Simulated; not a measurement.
# ScGa4, a composed functional: a self-consistent calculation at fixed positions

Program: an electronic-structure code (development build), plane waves with its own PAW datasets. The cell is a known structure type with other elements put in, then strained and with its atoms displaced. It was generated, and needn't be a real material.

## Input

Lengths are in Å, energies in eV and positions fractional. Keys for the starting density, mixing and convergence are left out.

```yaml
crystal:
  lattice:
    - [-0.036552, 4.258636, -0.004804]
    - [4.073645, -0.036552, 0.003737]
    - [2.014038, 2.116837, -5.103537]
  atoms:
    - { symbol: Sc, position: [0.983467, 0.953324, 0.014382] }
    - { symbol: Ga, position: [0.745864, 0.268795, 0.471059] }
    - { symbol: Ga, position: [0.294926, 0.770803, 0.503092] }
    - { symbol: Ga, position: [0.383333, 0.41082, 0.181467] }
    - { symbol: Ga, position: [0.623937, 0.602036, 0.781108] }
kpoints:
  mp_grid: { grid: [5, 5, 4], shift: [0.0, 0.5, 0.0] }
magnetization:
  spin_polarized: false
scf:
  occupations: { method: gaussian, width: 0.0755 }
  lower_state_search: "off"
hamiltonian:
  pseudopotentials: { kind: paw }
  xc: { exchange: r2scan, correlation: pbe }
basis:
  ecutwfc: 500
```

## Result

- Free energy: -17299.3544 eV per cell, -3459.8709 eV per atom (its zero depends on the PAW datasets)
- Energy extrapolated to zero smearing: -17299.3497 eV per cell
- Valence electrons: 63
- k-points at the start of the run: 51
- Spin: not polarised

Electrons near each atom are the smooth valence density's integral over a sphere (radii in Å: Sc 1.40, Ga 1.40). The spheres may overlap, only waves up to 11 Å⁻¹ are summed, and the values aren't ionic charges.

| Atom | Electrons |
|---|---|
| Sc 1 | 9.35 |
| Ga 2 | 12.25 |
| Ga 3 | 12.21 |
| Ga 4 | 12.66 |
| Ga 5 | 12.65 |

Long-wave Fourier components of the smooth valence density, as its integral over the cell times exp(-iG·r), in electrons:

| h k l | d, Å | Re | Im |
|---|---|---|---|
| 0 0 1 | 5.103 | -6.72 | -1.80 |
| 1 0 1 | 3.933 | -5.30 | -1.86 |
| 1 0 0 | 3.927 | -10.7 | 1.56 |
| 0 1 0 | 3.785 | -9.63 | 2.87 |
| 0 1 1 | 3.781 | -11.0 | 0.38 |
| 1 -1 0 | 2.970 | 6.05 | -0.81 |
| 1 1 1 | 2.918 | 6.52 | 5.84 |
| 1 0 2 | 2.661 | 2.76 | 0.03 |
| 1 0 -1 | 2.655 | 13.5 | -0.12 |
| 0 1 -1 | 2.613 | 11.3 | 1.03 |
| 0 1 2 | 2.609 | 14.5 | 1.84 |
| 1 -1 1 | 2.570 | 28.7 | 0.75 |
| 1 -1 -1 | 2.563 | 24.5 | -2.19 |
| 0 0 2 | 2.551 | 8.17 | -1.52 |

This state isn't known to be the ground state.
